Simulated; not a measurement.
# Na4Ag2Sb2, a composed functional: a self-consistent calculation at fixed positions

Program: an electronic-structure code (development build), plane waves with its own PAW datasets. The cell is a crystal's, with a point defect. It was generated, and needn't be a real material.

## Input

Lengths are in Å, energies in eV and positions fractional. Keys for the starting density, mixing and convergence are left out.

```yaml
crystal:
  lattice:
    - [4.600516, 3.63923, -0.063657]
    - [4.748909, -3.813704, -0.032094]
    - [0.059489, 0.023056, -5.801373]
  atoms:
    - { symbol: Na, position: [0.672586, 0.96836, 0.747037] }
    - { symbol: Na, position: [0.324008, 0.014203, 0.245253] }
    - { symbol: Ag, position: [0.974829, 0.66867, 0.25228] }
    - { symbol: Na, position: [0.023528, 0.323059, 0.750877] }
    - { symbol: Ag, position: [0.505523, 0.509175, 0.985059] }
    - { symbol: Na, position: [0.498817, 0.51029, 0.502103] }
    - { symbol: Sb, position: [0.224759, 0.783696, 0.756492] }
    - { symbol: Sb, position: [0.785937, 0.219491, 0.245381] }
kpoints:
  mp_grid: { grid: [3, 3, 3], shift: [0.5, 0.0, 0.0] }
magnetization:
  spin_polarized: false
scf:
  occupations: { method: fermi_dirac }
  lower_state_search: "off"
hamiltonian:
  pseudopotentials: { kind: paw }
  xc:
    exchange: { pbe: { weight: 1.0, kappa: 0.771, mu: 0.1548 } }
    correlation: lyp
basis:
  ecutwfc: 420
```

## Result

- Free energy: -33834.7199 eV per cell, -4229.3400 eV per atom (its zero depends on the PAW datasets)
- Energy extrapolated to zero smearing: -33834.7004 eV per cell
- Valence electrons: 104
- k-points at the start of the run: 14
- Spin: not polarised

Electrons near each atom are the smooth valence density's integral over a sphere (radii in Å: Na 1.40, Ag 1.40, Sb 1.40). The spheres may overlap, only waves up to 11 Å⁻¹ are summed, and the values aren't ionic charges.

| Atom | Electrons |
|---|---|
| Na 1 | 8.27 |
| Na 2 | 8.27 |
| Ag 3 | 17.86 |
| Na 4 | 8.25 |
| Ag 5 | 18.23 |
| Na 6 | 8.64 |
| Sb 7 | 13.29 |
| Sb 8 | 13.21 |

Long-wave Fourier components of the smooth valence density, as the integral over the cell of the density times exp(-iG·r), in electrons:

| h k l | d, Å | Re | Im |
|---|---|---|---|
| 0 1 0 | 5.937 | -15.7 | 9.90 |
| 0 0 1 | 5.800 | 9.53 | -7.16 |
| 1 0 0 | 5.717 | -2.70 | 1.76 |
| 1 1 0 | 4.671 | 24.1 | 2.63 |
| 0 1 1 | 4.162 | -11.6 | 2.97 |
| 0 1 -1 | 4.136 | -3.03 | -2.50 |
| 1 0 1 | 4.112 | 4.44 | -9.94 |
| 1 0 -1 | 4.033 | -19.5 | 9.98 |
| 1 -1 0 | 3.724 | -9.65 | -5.20 |
| 1 1 1 | 3.676 | 13.7 | 4.06 |
| 1 1 -1 | 3.602 | 1.92 | -6.84 |
| 1 -1 1 | 3.147 | -18.7 | 3.84 |
| 1 -1 -1 | 3.122 | 30.1 | -4.41 |
| 0 2 0 | 2.969 | 4.90 | -6.04 |

This state isn't known to be the ground state.
